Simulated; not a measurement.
# Ge2TiLi2, r2SCAN: a self-consistent calculation at fixed positions

Program: an electronic-structure code (development build), plane waves with its own PAW datasets. The cell is a known structure type with other elements put in, at an estimated volume. It was generated, and needn't be a real material.

## Input

Lengths are in Å, energies in eV and positions fractional. Keys for the starting density, mixing and convergence are left out.

```yaml
crystal:
  lattice:
    - [0.0, 3.89915, 0.0]
    - [3.89915, 0.0, 0.0]
    - [1.949575, 1.949575, -4.787354]
  atoms:
    - { symbol: Ge, position: [0.376, 0.376, 0.248] }
    - { symbol: Ge, position: [0.624, 0.624, 0.752] }
    - { symbol: Ti, position: [0.0, 0.0, 0.0] }
    - { symbol: Li, position: [0.75, 0.25, 0.5] }
    - { symbol: Li, position: [0.25, 0.75, 0.5] }
kpoints:
  mp_grid: { grid: [5, 5, 4], shift: [0.5, 0.5, 0.5] }
magnetization:
  spin_polarized: false
scf:
  occupations: { method: fermi_dirac }
  lower_state_search: "off"
hamiltonian:
  pseudopotentials: { kind: paw }
  xc: r2scan
basis:
  ecutwfc: 500
```

## Result

- Free energy: -11520.7466 eV per cell, -2304.1493 eV per atom (its zero depends on the PAW datasets)
- Energy extrapolated to zero smearing: -11520.7173 eV per cell
- Valence electrons: 46
- k-points at the start of the run: 30
- Spin: not polarised

Electrons near each atom are the smooth valence density's integral over a sphere (radii in Å: Ge 1.40, Ti 1.40, Li 1.40). The spheres may overlap, only waves up to 11 Å⁻¹ are summed, and the values aren't ionic charges.

| Atom | Electrons |
|---|---|
| Ge 1 | 13.22 |
| Ge 2 | 13.22 |
| Ti 3 | 10.51 |
| Li 4 | 3.52 |
| Li 5 | 3.52 |

Long-wave Fourier components of the smooth valence density, as its integral over the cell times exp(-iG·r), in electrons:

| h k l | d, Å | Re | Im |
|---|---|---|---|
| 0 0 1 | 4.787 | 4.96 | 0.00 |
| 0 1 0 | 3.611 | -6.99 | 0.00 |
| 0 1 1 | 3.611 | -6.98 | 0.00 |
| 1 0 0 | 3.611 | -6.99 | 0.00 |
| 1 0 1 | 3.611 | -6.98 | 0.00 |
| 1 1 1 | 2.757 | 21.4 | 0.00 |
| 1 -1 0 | 2.757 | 21.5 | 0.00 |
| 0 1 2 | 2.470 | 18.0 | 0.00 |
| 0 1 -1 | 2.470 | 18.0 | 0.00 |
| 1 0 2 | 2.470 | 18.0 | 0.00 |
| 1 0 -1 | 2.470 | 18.0 | 0.00 |
| 0 0 2 | 2.394 | -7.56 | 0.00 |
| 1 1 0 | 2.389 | 9.37 | 0.00 |
| 1 1 2 | 2.389 | 9.37 | 0.00 |

This state isn't known to be the ground state.
